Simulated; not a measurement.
# HoSe, PBE: a self-consistent calculation at fixed positions

Program: an electronic-structure code (development build), plane waves with its own PAW datasets. The cell is a known structure type with other elements put in, then strained and with its atoms displaced. It was generated, and needn't be a real material.

## Input

Lengths are in Å, energies in eV and positions fractional. Keys for the starting density, mixing and convergence are left out.

```yaml
crystal:
  lattice:
    - [-0.051043, 2.818234, 2.81712]
    - [2.832393, -0.106991, 2.873068]
    - [2.731132, 2.772921, -0.00573]
  atoms:
    - { symbol: Ho, position: [0.965672, 0.008107, 0.075263] }
    - { symbol: Se, position: [0.549213, 0.428446, 0.489443] }
kpoints:
  mp_grid: { grid: [6, 5, 6], shift: [0.5, 0.0, 0.5] }
magnetization:
  spin_polarized: false
scf:
  occupations: { method: fermi_dirac }
  lower_state_search: "off"
hamiltonian:
  pseudopotentials: { kind: paw }
  xc: pbe
basis:
  ecutwfc: 420
```

## Result

- Free energy: -16789.0079 eV per cell, -8394.5040 eV per atom (its zero depends on the PAW datasets)
- Energy extrapolated to zero smearing: -16788.6853 eV per cell
- Valence electrons: 37
- k-points at the start of the run: 90
- Spin: not polarised

Electrons near each atom are the smooth valence density's integral over a sphere (radii in Å: Ho 1.40, Se 1.40). The spheres may overlap, only waves up to 11 Å⁻¹ are summed, and the values aren't ionic charges.

| Atom | Electrons |
|---|---|
| Ho 1 | 19.18 |
| Se 2 | 15.37 |

Long-wave Fourier components of the smooth valence density, as its integral over the cell times exp(-iG·r), in electrons:

| h k l | d, Å | Re | Im |
|---|---|---|---|
| 0 1 0 | 3.375 | 4.06 | -5.90 |
| 1 0 0 | 3.288 | 3.08 | 6.65 |
| 0 0 1 | 3.217 | 1.28 | -7.28 |
| 1 1 1 | 3.209 | 2.40 | -6.70 |
| 1 1 0 | 2.847 | 23.5 | 3.64 |
| 1 0 1 | 2.845 | 23.0 | -5.89 |
| 0 1 1 | 2.804 | 20.3 | -1.31 |
| 1 -1 0 | 2.053 | 15.1 | -2.93 |
| 0 1 -1 | 2.034 | 16.1 | 6.92 |
| 1 2 1 | 2.015 | 15.1 | 1.44 |
| 2 1 1 | 1.992 | 17.1 | -1.66 |
| 1 0 -1 | 1.981 | 14.3 | 3.09 |
| 1 1 2 | 1.946 | 13.7 | -4.37 |
| 1 -1 1 | 1.753 | 2.60 | 2.69 |

This state isn't known to be the ground state.
